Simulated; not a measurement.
# Cr2B2, a composed functional: a self-consistent calculation at fixed positions

Program: an electronic-structure code (development build), plane waves with its own PAW datasets. The cell is strained, with displaced atoms. It was generated, and needn't be a real material.

## Input

Lengths are in Å, energies in eV and positions fractional. Keys for the starting density, mixing and convergence are left out.

```yaml
crystal:
  lattice:
    - [2.875291, -0.036887, -0.040587]
    - [1.486459, -3.880642, -0.078165]
    - [0.040081, -0.043186, -2.874306]
  atoms:
    - { symbol: Cr, position: [0.13484, 0.696123, 0.75003] }
    - { symbol: Cr, position: [0.848776, 0.292355, 0.240249] }
    - { symbol: B, position: [0.410835, 0.143551, 0.750711] }
    - { symbol: B, position: [0.567717, 0.869993, 0.250635] }
kpoints:
  mp_grid: { grid: [5, 3, 4], shift: [0, 0, 0] }
magnetization:
  spin_polarized: false
scf:
  occupations: { method: fermi_dirac }
hamiltonian:
  pseudopotentials: { kind: paw }
  xc: { preset: r2scan0, exx: 0.198 }
basis:
  ecutwfc: 500
```

## Result

The hybrid ran on the mesh above. Its free energy and density were then corrected to a 7×5×6 mesh, by adding the change that an r2SCAN run showed between the two meshes.

- Free energy: -7075.4655 eV per cell, -1768.8664 eV per atom (its zero depends on the PAW datasets)
- Valence electrons: 34
- k-points at the start of the run: 31
- Spin: not polarised

Electrons near each atom are the smooth valence density's integral over a sphere (radii in Å: Cr 1.40, B 1.15). The spheres may overlap, only waves up to 11 Å⁻¹ are summed, and the values aren't ionic charges.

| Atom | Electrons |
|---|---|
| Cr 1 | 14.45 |
| Cr 2 | 14.53 |
| B 3 | 3.60 |
| B 4 | 3.57 |

Long-wave Fourier components of the smooth valence density, as its integral over the cell times exp(-iG·r), in electrons:

| h k l | d, Å | Re | Im |
|---|---|---|---|
| 0 1 0 | 3.860 | -4.01 | -0.34 |
| 0 0 1 | 2.873 | 0.57 | 0.02 |
| 1 1 0 | 2.715 | 7.54 | 0.81 |
| 1 0 0 | 2.672 | 8.74 | 0.42 |
| 0 1 1 | 2.338 | -13.4 | -1.07 |
| 0 1 -1 | 2.273 | 12.9 | 0.13 |
| 1 1 1 | 2.010 | -11.0 | -1.27 |
| 1 0 1 | 1.971 | 10.7 | 0.86 |
| 1 0 -1 | 1.942 | -10.0 | -0.23 |
| 1 2 0 | 1.941 | -12.3 | -1.48 |
| 1 1 -1 | 1.938 | 10.9 | 0.62 |
| 0 2 0 | 1.930 | -10.4 | -0.73 |
| 1 -1 0 | 1.894 | -11.5 | -0.19 |
| 1 2 1 | 1.640 | -3.54 | -0.48 |

This state isn't known to be the ground state.
